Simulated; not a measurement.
# BrGa2S4, r2SCAN with spin-orbit coupling: a self-consistent calculation at fixed positions

Program: an electronic-structure code (development build), plane waves with its own PAW datasets. The cell is a known structure type with other elements put in, then strained and with its atoms displaced. It was generated, and needn't be a real material.

## Input

Lengths are in Å, energies in eV and positions fractional. Keys for the starting density, mixing and convergence are left out.

```yaml
crystal:
  lattice:
    - [-0.006584, 5.519573, 0.030573]
    - [5.410902, -0.006584, -0.006038]
    - [2.707769, 2.728091, -5.081072]
  atoms:
    - { symbol: Br, position: [0.0194, 0.982003, 0.070218] }
    - { symbol: Ga, position: [0.523836, 0.529904, 0.958529] }
    - { symbol: Ga, position: [0.812654, 0.2688, 0.443125] }
    - { symbol: S, position: [0.331524, 0.441396, 0.775753] }
    - { symbol: S, position: [0.603792, 0.189668, 0.234221] }
    - { symbol: S, position: [0.88332, 0.862623, 0.733261] }
    - { symbol: S, position: [0.170477, 0.533662, 0.277032] }
kpoints:
  mp_grid: { grid: [4, 4, 4], shift: [0.0, 0.0, 0.0] }
magnetization:
  noncollinear: true
  spin_orbit: true
scf:
  occupations: { method: fermi_dirac }
hamiltonian:
  pseudopotentials: { kind: paw_fr }
  xc: r2scan
basis:
  ecutwfc: 500
```

## Result

- Free energy: -13986.0821 eV per cell, -1998.0117 eV per atom (its zero depends on the PAW datasets)
- Energy extrapolated to zero smearing: -13986.0278 eV per cell
- Valence electrons: 57
- k-points at the start of the run: 36
- Spin: spinor wavefunctions, with every site's spin moment under 0.01 μB

Electrons near each atom are the smooth valence density's integral over a sphere (radii in Å: Br 1.40, Ga 1.40, S 1.32). The spheres may overlap, only waves up to 11 Å⁻¹ are summed, and the values aren't ionic charges.

| Atom | Electrons |
|---|---|
| Br 1 | 6.04 |
| Ga 2 | 13.06 |
| Ga 3 | 12.41 |
| S 4 | 5.38 |
| S 5 | 5.44 |
| S 6 | 5.39 |
| S 7 | 5.67 |

Long-wave Fourier components of the smooth valence density, as its integral over the cell times exp(-iG·r), in electrons:

| h k l | d, Å | Re | Im |
|---|---|---|---|
| 0 0 1 | 5.093 | 4.77 | -3.11 |
| 1 0 0 | 4.875 | -2.04 | 9.03 |
| 1 0 1 | 4.830 | -8.94 | -12.1 |
| 0 1 1 | 4.783 | -13.9 | 8.43 |
| 0 1 0 | 4.774 | -11.0 | -9.48 |
| 1 -1 0 | 3.869 | 5.24 | 4.95 |
| 1 1 1 | 3.859 | 3.72 | -0.56 |
| 1 -1 -1 | 3.095 | 20.0 | -16.0 |
| 1 1 0 | 3.085 | 19.8 | 3.34 |
| 1 -1 1 | 3.067 | 19.5 | 10.3 |
| 1 1 2 | 3.067 | 18.8 | -9.10 |
| 1 0 -1 | 2.906 | -12.3 | -3.36 |
| 0 1 2 | 2.879 | 0.36 | -13.1 |
| 1 0 2 | 2.878 | -7.50 | 3.87 |

A later search on this cell and these settings reached a state 3.1 meV per atom lower, so the state above isn't the ground state.
